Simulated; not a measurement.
# P2Ni2Eu, PBE: a self-consistent calculation at fixed positions

Program: an electronic-structure code (development build), plane waves with its own PAW datasets. The cell is disordered. It was generated, and needn't be a real material.

## Input

Lengths are in Å, energies in eV and positions fractional. Keys for the starting density, mixing and convergence are left out.

```yaml
crystal:
  lattice:
    - [4.187745, 0.431996, -0.40323]
    - [0.118681, 4.206506, 0.055546]
    - [0.212353, -0.015592, 4.442353]
  atoms:
    - { symbol: P, position: [0.317108, 0.452525, 0.865292] }
    - { symbol: P, position: [0.467853, 0.618652, 0.44538] }
    - { symbol: Ni, position: [0.546762, 0.037415, 0.151607] }
    - { symbol: Ni, position: [0.87178, 0.535731, 0.128825] }
    - { symbol: Eu, position: [0.956697, 5.8e-05, 0.66957] }
kpoints:
  mp_grid: { grid: [4, 4, 4], shift: [0.0, 0.5, 0.5] }
magnetization:
  spin_polarized: false
scf:
  occupations: { method: fermi_dirac }
  lower_state_search: "off"
hamiltonian:
  pseudopotentials: { kind: paw }
  xc: pbe
basis:
  ecutwfc: 420
```

## Result

- Free energy: -21952.8667 eV per cell, -4390.5733 eV per atom (its zero depends on the PAW datasets)
- Energy extrapolated to zero smearing: -21952.4565 eV per cell
- Valence electrons: 63
- k-points at the start of the run: 32
- Spin: not polarised

Electrons near each atom are the smooth valence density's integral over a sphere (radii in Å: P 1.39, Ni 1.38, Eu 1.40). The spheres may overlap, only waves up to 11 Å⁻¹ are summed, and the values aren't ionic charges.

| Atom | Electrons |
|---|---|
| P 1 | 5.04 |
| P 2 | 4.91 |
| Ni 3 | 17.90 |
| Ni 4 | 17.86 |
| Eu 5 | 14.93 |

Long-wave Fourier components of the smooth valence density, as the integral over the cell of the density times exp(-iG·r), in electrons:

| h k l | d, Å | Re | Im |
|---|---|---|---|
| 0 0 1 | 4.442 | 12.9 | -11.7 |
| 1 0 0 | 4.189 | 3.70 | 15.6 |
| 0 1 0 | 4.173 | 7.31 | 1.01 |
| 1 1 0 | 3.168 | -12.1 | 3.07 |
| 1 0 -1 | 3.127 | -13.9 | -5.13 |
| 0 1 1 | 3.068 | -5.67 | 5.15 |
| 0 1 -1 | 3.015 | -6.45 | -7.63 |
| 1 0 1 | 2.974 | 4.87 | 18.9 |
| 1 -1 0 | 2.782 | -9.47 | -5.82 |
| 1 1 -1 | 2.610 | -15.5 | -24.1 |
| 1 1 1 | 2.550 | -20.9 | 22.1 |
| 1 -1 -1 | 2.407 | -5.91 | -28.8 |
| 1 -1 1 | 2.311 | -23.0 | 12.5 |
| 0 0 2 | 2.221 | -7.48 | -26.8 |

This state isn't known to be the ground state. Spin polarisation was switched off, and a magnetic state may lie much lower.
